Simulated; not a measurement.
# InBiAg2, a composed functional: a self-consistent calculation at fixed positions

Program: an electronic-structure code (development build), plane waves with its own PAW datasets. The cell is a known structure type with other elements put in, at an estimated volume, with no exact symmetry. It was generated, and needn't be a real material.

## Input

Lengths are in Å, energies in eV and positions fractional. Keys for the starting density, mixing and convergence are left out.

```yaml
crystal:
  lattice:
    - [0.05393346, 3.51736293, 3.46301286]
    - [3.53595569, 0.04607477, 3.47087255]
    - [3.57774082, 3.56700675, 0.00428964]
  atoms:
    - { symbol: In, position: [0.988952, 0.958265, 0.060388] }
    - { symbol: Bi, position: [0.381775, 0.567232, 0.55782] }
    - { symbol: Ag, position: [0.232595, 0.31912, 0.226255] }
    - { symbol: Ag, position: [0.712101, 0.762649, 0.809231] }
kpoints:
  mp_grid: { grid: [5, 5, 5], shift: [0.0, 0.0, 0.0] }
magnetization:
  spin_polarized: false
scf:
  occupations: { method: cold, width: 0.0304 }
  lower_state_search: "off"
hamiltonian:
  pseudopotentials: { kind: paw }
  xc: { exchange: rpw86, correlation: pbe }
basis:
  ecutwfc: 420
```

## Result

- Free energy: -33399.9173 eV per cell, -8349.9793 eV per atom (its zero depends on the PAW datasets)
- Energy extrapolated to zero smearing: -33399.9173 eV per cell
- Valence electrons: 66
- k-points at the start of the run: 63
- Spin: not polarised

Electrons near each atom are the smooth valence density's integral over a sphere (radii in Å: In 1.40, Bi 1.40, Ag 1.40). The spheres may overlap, only waves up to 11 Å⁻¹ are summed, and the values aren't ionic charges.

| Atom | Electrons |
|---|---|
| In 1 | 11.53 |
| Bi 2 | 12.93 |
| Ag 3 | 18.15 |
| Ag 4 | 18.11 |

Long-wave Fourier components of the smooth valence density, as its integral over the cell times exp(-iG·r), in electrons:

| h k l | d, Å | Re | Im |
|---|---|---|---|
| 1 1 1 | 4.086 | -1.44 | 0.10 |
| 0 0 1 | 4.079 | 6.81 | -0.69 |
| 0 1 0 | 4.016 | -5.38 | 7.91 |
| 1 0 0 | 4.004 | -0.09 | -6.53 |
| 0 1 1 | 3.529 | -11.0 | 2.52 |
| 1 0 1 | 3.518 | -10.7 | -0.91 |
| 1 1 0 | 3.465 | -10.2 | 7.87 |
| 1 1 2 | 2.526 | 31.7 | -11.5 |
| 1 2 1 | 2.477 | 30.6 | -10.7 |
| 0 1 -1 | 2.470 | 30.3 | 0.51 |
| 1 0 -1 | 2.468 | 27.8 | 13.9 |
| 2 1 1 | 2.467 | 32.2 | 3.62 |
| 1 -1 0 | 2.458 | 27.6 | 13.2 |
| 1 2 2 | 2.142 | 3.37 | 1.81 |

This state isn't known to be the ground state.
